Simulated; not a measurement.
# BeRh, a composed functional: a self-consistent calculation at fixed positions

Program: an electronic-structure code (development build), plane waves with its own PAW datasets. The cell is a known structure type with other elements put in, at an estimated volume. It was generated, and needn't be a real material.

## Input

Lengths are in Å, energies in eV and positions fractional. Keys for the starting density, mixing and convergence are left out.

```yaml
crystal:
  lattice:
    - [2.786219, 0.0, 0.0]
    - [0.0, 2.786219, 0.0]
    - [0.0, 0.0, 2.786219]
  atoms:
    - { symbol: Be, position: [0.0, 0.0, 0.0] }
    - { symbol: Rh, position: [0.5, 0.5, 0.5] }
kpoints:
  mp_grid: { grid: [6, 6, 6], shift: [0.5, 0.5, 0.5] }
magnetization:
  spin_polarized: false
scf:
  occupations: { method: cold, width: 0.0279 }
  lower_state_search: "off"
hamiltonian:
  pseudopotentials: { kind: paw }
  xc: { exchange: { slater: 0.6, pbe: 0.4 }, correlation: lyp }
basis:
  ecutwfc: 420
```

## Result

- Free energy: -6384.4490 eV per cell, -3192.2245 eV per atom (its zero depends on the PAW datasets)
- Energy extrapolated to zero smearing: -6384.4487 eV per cell
- Valence electrons: 19
- k-points at the start of the run: 10
- Spin: not polarised

Electrons near each atom are the smooth valence density's integral over a sphere (radii in Å: Be 1.31, Rh 1.40). The spheres may overlap, only waves up to 11 Å⁻¹ are summed, and the values aren't ionic charges.

| Atom | Electrons |
|---|---|
| Be 1 | 2.40 |
| Rh 2 | 16.51 |

Long-wave Fourier components of the smooth valence density, as its integral over the cell times exp(-iG·r), in electrons:

| h k l | d, Å | Re | Im |
|---|---|---|---|
| 0 0 1 | 2.786 | -9.51 | 0.00 |
| 0 1 0 | 2.786 | -9.51 | 0.00 |
| 1 0 0 | 2.786 | -9.51 | 0.00 |
| 0 1 1 | 1.970 | 6.51 | 0.00 |
| 0 1 -1 | 1.970 | 6.51 | 0.00 |
| 1 0 1 | 1.970 | 6.51 | 0.00 |
| 1 0 -1 | 1.970 | 6.51 | 0.00 |
| 1 1 0 | 1.970 | 6.51 | 0.00 |
| 1 -1 0 | 1.970 | 6.51 | 0.00 |
| 1 1 1 | 1.609 | -4.52 | 0.00 |
| 1 1 -1 | 1.609 | -4.52 | 0.00 |
| 1 -1 1 | 1.609 | -4.52 | 0.00 |
| 1 -1 -1 | 1.609 | -4.52 | 0.00 |
| 0 0 2 | 1.393 | 2.99 | 0.00 |

This state isn't known to be the ground state.
